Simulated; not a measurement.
# NdSn3, r2SCAN: a self-consistent calculation at fixed positions

Program: an electronic-structure code (development build), plane waves with its own PAW datasets. The cell matches entry 1523883 of the Crystallography Open Database, at 0.994 times its volume per atom.

## Input

Lengths are in Å, energies in eV and positions fractional. Keys for the starting density, mixing and convergence are left out.

```yaml
crystal:
  lattice:
    - [4.694888, 0.0, 0.0]
    - [0.0, 4.694888, 0.0]
    - [0.0, 0.0, 4.694888]
  atoms:
    - { symbol: Nd, position: [0.0, 0.0, 0.0] }
    - { symbol: Sn, position: [0.0, 0.5, 0.5] }
    - { symbol: Sn, position: [0.5, 0.0, 0.5] }
    - { symbol: Sn, position: [0.5, 0.5, 0.0] }
kpoints:
  mp_grid: { grid: [4, 4, 4], shift: [0.5, 0.5, 0.5] }
magnetization:
  spin_polarized: false
scf:
  occupations: { method: fermi_dirac }
  lower_state_search: standard
hamiltonian:
  pseudopotentials: { kind: paw }
  xc: r2scan
basis:
  ecutwfc: 500
```

## Result

- Free energy: -25460.7293 eV per cell, -6365.1823 eV per atom (its zero depends on the PAW datasets)
- Energy extrapolated to zero smearing: -25460.5908 eV per cell
- Valence electrons: 56
- k-points at the start of the run: 32 (the crystal's symmetry wasn't imposed)
- Spin: not polarised

Electrons near each atom are the smooth valence density's integral over a sphere (radii in Å: Nd 1.40, Sn 1.40). The spheres may overlap, only waves up to 11 Å⁻¹ are summed, and the values aren't ionic charges.

| Atom | Electrons |
|---|---|
| Nd 1 | 11.57 |
| Sn 2 | 12.24 |
| Sn 3 | 12.24 |
| Sn 4 | 12.24 |

Long-wave Fourier components of the smooth valence density, as its integral over the cell times exp(-iG·r), in electrons:

| h k l | d, Å | Re | Im |
|---|---|---|---|
| 0 0 1 | 4.695 | -1.01 | 0.00 |
| 0 1 0 | 4.695 | -1.01 | 0.00 |
| 1 0 0 | 4.695 | -1.01 | 0.00 |
| 0 1 1 | 3.320 | -1.58 | 0.00 |
| 0 1 -1 | 3.320 | -1.58 | 0.00 |
| 1 0 1 | 3.320 | -1.58 | 0.00 |
| 1 0 -1 | 3.320 | -1.58 | 0.00 |
| 1 1 0 | 3.320 | -1.58 | 0.00 |
| 1 -1 0 | 3.320 | -1.58 | 0.00 |
| 1 1 1 | 2.711 | 27.9 | 0.00 |
| 1 1 -1 | 2.711 | 27.9 | 0.00 |
| 1 -1 1 | 2.711 | 27.9 | 0.00 |
| 1 -1 -1 | 2.711 | 27.9 | 0.00 |
| 0 0 2 | 2.347 | 23.5 | 0.00 |

This state isn't known to be the ground state.
